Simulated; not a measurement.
# ClLuO4Bi2, a composed functional: a self-consistent calculation at fixed positions

Program: an electronic-structure code (development build), plane waves with its own PAW datasets. The cell is a known structure type with other elements put in, at an estimated volume, with no exact symmetry. It was generated, and needn't be a real material.

## Input

Lengths are in Å, energies in eV and positions fractional. Keys for the starting density, mixing and convergence are left out.

```yaml
crystal:
  lattice:
    - [3.85900666, 0.00714735, 0.0005917]
    - [0.00714735, 3.8646118, -0.00324734]
    - [0.0013703, -0.00752216, 8.93602374]
  atoms:
    - { symbol: Cl, position: [0.005514, 0.037504, 0.511679] }
    - { symbol: Lu, position: [0.018057, 0.970133, 0.002478] }
    - { symbol: O, position: [0.52088, 0.048937, 0.850186] }
    - { symbol: O, position: [0.035259, 0.49399, 0.862531] }
    - { symbol: O, position: [0.554743, 0.937623, 0.164784] }
    - { symbol: O, position: [0.009402, 0.526812, 0.171266] }
    - { symbol: Bi, position: [0.52354, 0.425105, 0.731653] }
    - { symbol: Bi, position: [0.479362, 0.616667, 0.283853] }
kpoints:
  mp_grid: { grid: [5, 5, 2], shift: [0.5, 0.0, 0.0] }
magnetization:
  spin_polarized: false
scf:
  occupations: { method: gaussian, width: 0.0102 }
  lower_state_search: "off"
hamiltonian:
  pseudopotentials: { kind: paw }
  xc: { exchange: { pbe: 0.2, slater: 0.8 }, correlation: pbe }
basis:
  ecutwfc: 420
```

## Result

- Free energy: -41857.6061 eV per cell, -5232.2008 eV per atom (its zero depends on the PAW datasets)
- Energy extrapolated to zero smearing: -41857.6061 eV per cell
- Valence electrons: 86
- k-points at the start of the run: 26
- Spin: not polarised

Electrons near each atom are the smooth valence density's integral over a sphere (radii in Å: Cl 1.28, Lu 1.40, O 0.95, Bi 1.40). The spheres may overlap, only waves up to 11 Å⁻¹ are summed, and the values aren't ionic charges.

| Atom | Electrons |
|---|---|
| Cl 1 | 6.11 |
| Lu 2 | 22.94 |
| O 3 | 5.83 |
| O 4 | 5.65 |
| O 5 | 6.00 |
| O 6 | 5.66 |
| Bi 7 | 13.20 |
| Bi 8 | 13.74 |

Long-wave Fourier components of the smooth valence density, as its integral over the cell times exp(-iG·r), in electrons:

| h k l | d, Å | Re | Im |
|---|---|---|---|
| 0 0 1 | 8.936 | 25.6 | -0.70 |
| 0 0 2 | 4.468 | -2.51 | 1.80 |
| 0 1 0 | 3.865 | 6.99 | 5.72 |
| 1 0 0 | 3.859 | 4.90 | -1.22 |
| 0 1 -1 | 3.549 | 2.62 | 4.99 |
| 0 1 1 | 3.545 | 30.1 | 3.05 |
| 1 0 1 | 3.543 | 16.6 | -2.23 |
| 1 0 -1 | 3.542 | 18.7 | -0.78 |
| 0 0 3 | 2.979 | 4.09 | 2.81 |
| 0 1 -2 | 2.925 | 30.7 | 2.45 |
| 1 0 2 | 2.921 | 36.6 | -5.23 |
| 0 1 2 | 2.921 | 32.2 | -1.84 |
| 1 0 -2 | 2.920 | 32.4 | -0.47 |
| 1 1 0 | 2.736 | 15.4 | 1.97 |

This state isn't known to be the ground state.
